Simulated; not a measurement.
# Bi4TaS7, r2SCAN: a self-consistent calculation at fixed positions

Program: an electronic-structure code (development build), plane waves with its own PAW datasets. The cell is a known structure type with other elements put in, at an estimated volume. It was generated, and needn't be a real material.

## Input

Lengths are in Å, energies in eV and positions fractional. Keys for the starting density, mixing and convergence are left out.

```yaml
crystal:
  lattice:
    - [0.0, 4.044531, 0.0]
    - [6.57924, -2.022266, 0.0]
    - [3.069759, 0.0, -11.655647]
  atoms:
    - { symbol: Bi, position: [0.12159, 0.24318, 0.07234] }
    - { symbol: Bi, position: [0.87841, 0.75682, 0.92766] }
    - { symbol: Bi, position: [0.3212, 0.6424, 0.33743] }
    - { symbol: Bi, position: [0.6788, 0.3576, 0.66257] }
    - { symbol: Ta, position: [0.0, 0.0, 0.5] }
    - { symbol: S, position: [0.969, 0.938, 0.3005] }
    - { symbol: S, position: [0.031, 0.062, 0.6995] }
    - { symbol: S, position: [0.2574, 0.5148, 0.8559] }
    - { symbol: S, position: [0.7426, 0.4852, 0.1441] }
    - { symbol: S, position: [0.351, 0.702, 0.5473] }
    - { symbol: S, position: [0.649, 0.298, 0.4527] }
    - { symbol: S, position: [0.5, 0.0, 0.0] }
kpoints:
  mp_grid: { grid: [5, 3, 2], shift: [0.5, 0.5, 0.0] }
magnetization:
  spin_polarized: false
scf:
  occupations: { method: fermi_dirac, width: 0.1457 }
  lower_state_search: "off"
hamiltonian:
  pseudopotentials: { kind: paw }
  xc: r2scan
basis:
  ecutwfc: 500
```

## Result

- Free energy: -65933.0661 eV per cell, -5494.4222 eV per atom (its zero depends on the PAW datasets)
- Energy extrapolated to zero smearing: -65932.7965 eV per cell
- Valence electrons: 115
- k-points at the start of the run: 16
- Spin: not polarised

Electrons near each atom are the smooth valence density's integral over a sphere (radii in Å: Bi 1.40, Ta 1.40, S 1.32). The spheres may overlap, only waves up to 11 Å⁻¹ are summed, and the values aren't ionic charges.

| Atom | Electrons |
|---|---|
| Bi 1 | 12.59 |
| Bi 2 | 12.59 |
| Bi 3 | 12.60 |
| Bi 4 | 12.60 |
| Ta 5 | 10.87 |
| S 6 | 5.32 |
| S 7 | 5.32 |
| S 8 | 5.22 |
| S 9 | 5.22 |
| S 10 | 5.29 |
| S 11 | 5.29 |
| S 12 | 5.26 |

Long-wave Fourier components of the smooth valence density, as its integral over the cell times exp(-iG·r), in electrons:

| h k l | d, Å | Re | Im |
|---|---|---|---|
| 0 0 1 | 11.656 | -3.26 | 0.00 |
| 0 1 0 | 6.362 | -2.49 | 0.00 |
| 0 1 1 | 6.300 | 2.88 | 0.00 |
| 0 0 2 | 5.828 | 17.2 | 0.00 |
| 0 1 -1 | 5.068 | -7.83 | 0.00 |
| 0 1 2 | 4.975 | -17.0 | 0.00 |
| 0 0 3 | 3.885 | 13.5 | 0.00 |
| 1 0 0 | 3.854 | 12.7 | 0.00 |
| 1 -1 0 | 3.854 | 12.7 | 0.00 |
| 0 1 -2 | 3.838 | 39.6 | 0.00 |
| 0 1 3 | 3.770 | -27.6 | 0.00 |
| 1 -1 -1 | 3.747 | -5.26 | 0.00 |
| 1 0 1 | 3.747 | -5.26 | 0.00 |
| 1 0 -1 | 3.578 | 18.0 | 0.00 |

This state isn't known to be the ground state.
